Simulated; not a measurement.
# YbOs, r2SCAN: a self-consistent calculation at fixed positions

Program: an electronic-structure code (development build), plane waves with its own PAW datasets. The cell is a known structure type with other elements put in, at an estimated volume. It was generated, and needn't be a real material.

## Input

Lengths are in Å, energies in eV and positions fractional. Keys for the starting density, mixing and convergence are left out.

```yaml
crystal:
  lattice:
    - [0.0, 2.689823, 2.689823]
    - [2.689823, 0.0, 2.689823]
    - [2.689823, 2.689823, 0.0]
  atoms:
    - { symbol: Yb, position: [0.0, 0.0, 0.0] }
    - { symbol: Os, position: [0.5, 0.5, 0.5] }
kpoints:
  mp_grid: { grid: [6, 6, 6], shift: [0.0, 0.0, 0.0] }
magnetization:
  spin_polarized: false
scf:
  occupations: { method: fermi_dirac, width: 0.0342 }
  lower_state_search: standard
hamiltonian:
  pseudopotentials: { kind: paw }
  xc: r2scan
basis:
  ecutwfc: 500
```

## Result

- Free energy: -25201.1808 eV per cell, -12600.5904 eV per atom (its zero depends on the PAW datasets)
- Energy extrapolated to zero smearing: -25201.1760 eV per cell
- Valence electrons: 40
- k-points at the start of the run: 16
- Spin: not polarised

Electrons near each atom are the smooth valence density's integral over a sphere (radii in Å: Yb 1.40, Os 1.40). The spheres may overlap, only waves up to 11 Å⁻¹ are summed, and the values aren't ionic charges.

| Atom | Electrons |
|---|---|
| Yb 1 | 22.50 |
| Os 2 | 14.99 |

Long-wave Fourier components of the smooth valence density, as its integral over the cell times exp(-iG·r), in electrons:

| h k l | d, Å | Re | Im |
|---|---|---|---|
| 0 0 1 | 3.106 | 7.28 | 0.00 |
| 0 1 0 | 3.106 | 7.28 | 0.00 |
| 1 0 0 | 3.106 | 7.28 | 0.00 |
| 1 1 1 | 3.106 | 7.28 | 0.00 |
| 0 1 1 | 2.690 | 23.4 | 0.00 |
| 1 0 1 | 2.690 | 23.4 | 0.00 |
| 1 1 0 | 2.690 | 23.4 | 0.00 |
| 1 1 2 | 1.902 | 15.8 | 0.00 |
| 1 -1 0 | 1.902 | 15.8 | 0.00 |
| 0 1 -1 | 1.902 | 15.8 | 0.00 |
| 1 0 -1 | 1.902 | 15.8 | 0.00 |
| 1 2 1 | 1.902 | 15.8 | 0.00 |
| 2 1 1 | 1.902 | 15.8 | 0.00 |
| 0 2 1 | 1.622 | 5.78 | 0.00 |

This state isn't known to be the ground state.
